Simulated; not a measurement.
# Bi2S6Ta2, a composed functional: a self-consistent calculation at fixed positions

Program: an electronic-structure code (development build), plane waves with its own PAW datasets. The cell is a known structure type with other elements put in, then strained and with its atoms displaced. It was generated, and needn't be a real material.

## Input

Lengths are in Å, energies in eV and positions fractional. Keys for the starting density, mixing and convergence are left out.

```yaml
crystal:
  lattice:
    - [3.625771, -0.035716, -0.05638]
    - [1.887274, -7.277842, -0.066581]
    - [0.129423, -0.042312, -7.83234]
  atoms:
    - { symbol: Bi, position: [0.022217, 0.991489, 0.746093] }
    - { symbol: Bi, position: [0.945332, 0.029489, 0.26846] }
    - { symbol: S, position: [0.863856, 0.229551, 0.008931] }
    - { symbol: S, position: [0.055446, 0.775425, 0.534259] }
    - { symbol: S, position: [0.735261, 0.611781, 0.840168] }
    - { symbol: S, position: [0.362678, 0.355846, 0.378056] }
    - { symbol: Ta, position: [0.286741, 0.487851, 0.97331] }
    - { symbol: Ta, position: [0.688008, 0.52655, 0.504749] }
    - { symbol: S, position: [0.689469, 0.63392, 0.217586] }
    - { symbol: S, position: [0.359609, 0.3091, 0.66223] }
kpoints:
  mp_grid: { grid: [3, 2, 1], shift: [0, 0, 0] }
magnetization:
  spin_polarized: false
scf:
  occupations: { method: fermi_dirac, width: 0.1097 }
hamiltonian:
  pseudopotentials: { kind: paw }
  xc: { exchange: pbe, correlation: pbe, exx: { coeff: 0.438 } }
basis:
  ecutwfc: 420
```

## Result

The hybrid ran on the mesh above. Its free energy and density were then corrected to a 5×3×3 mesh, by adding the change that a PBE run showed between the two meshes.

- Free energy: -50073.9156 eV per cell, -5007.3916 eV per atom (its zero depends on the PAW datasets)
- Valence electrons: 92
- k-points at the start of the run: 4
- Spin: not polarised

Electrons near each atom are the smooth valence density's integral over a sphere (radii in Å: Bi 1.40, S 1.32, Ta 1.40). The spheres may overlap, only waves up to 11 Å⁻¹ are summed, and the values aren't ionic charges.

| Atom | Electrons |
|---|---|
| Bi 1 | 12.85 |
| Bi 2 | 12.72 |
| S 3 | 5.54 |
| S 4 | 5.65 |
| S 5 | 5.76 |
| S 6 | 5.65 |
| Ta 7 | 11.12 |
| Ta 8 | 11.27 |
| S 9 | 5.39 |
| S 10 | 5.46 |

Long-wave Fourier components of the smooth valence density, as its integral over the cell times exp(-iG·r), in electrons:

| h k l | d, Å | Re | Im |
|---|---|---|---|
| 0 0 1 | 7.829 | -4.55 | 3.22 |
| 0 1 0 | 7.259 | -7.33 | -2.39 |
| 0 1 1 | 5.350 | -3.24 | -5.10 |
| 0 1 -1 | 5.296 | 0.59 | -3.18 |
| 0 0 2 | 3.914 | -3.02 | 4.42 |
| 0 2 0 | 3.629 | 23.5 | -4.68 |
| 1 1 0 | 3.532 | 19.7 | 2.15 |
| 1 0 0 | 3.500 | 12.3 | 4.16 |
| 0 1 2 | 3.460 | -27.0 | -3.34 |
| 0 1 -2 | 3.431 | -27.9 | 2.65 |
| 0 2 1 | 3.306 | -3.73 | -2.37 |
| 0 2 -1 | 3.280 | 5.18 | -4.13 |
| 1 1 1 | 3.261 | -1.00 | 3.56 |
| 1 0 1 | 3.229 | 6.99 | -3.97 |

This state isn't known to be the ground state.
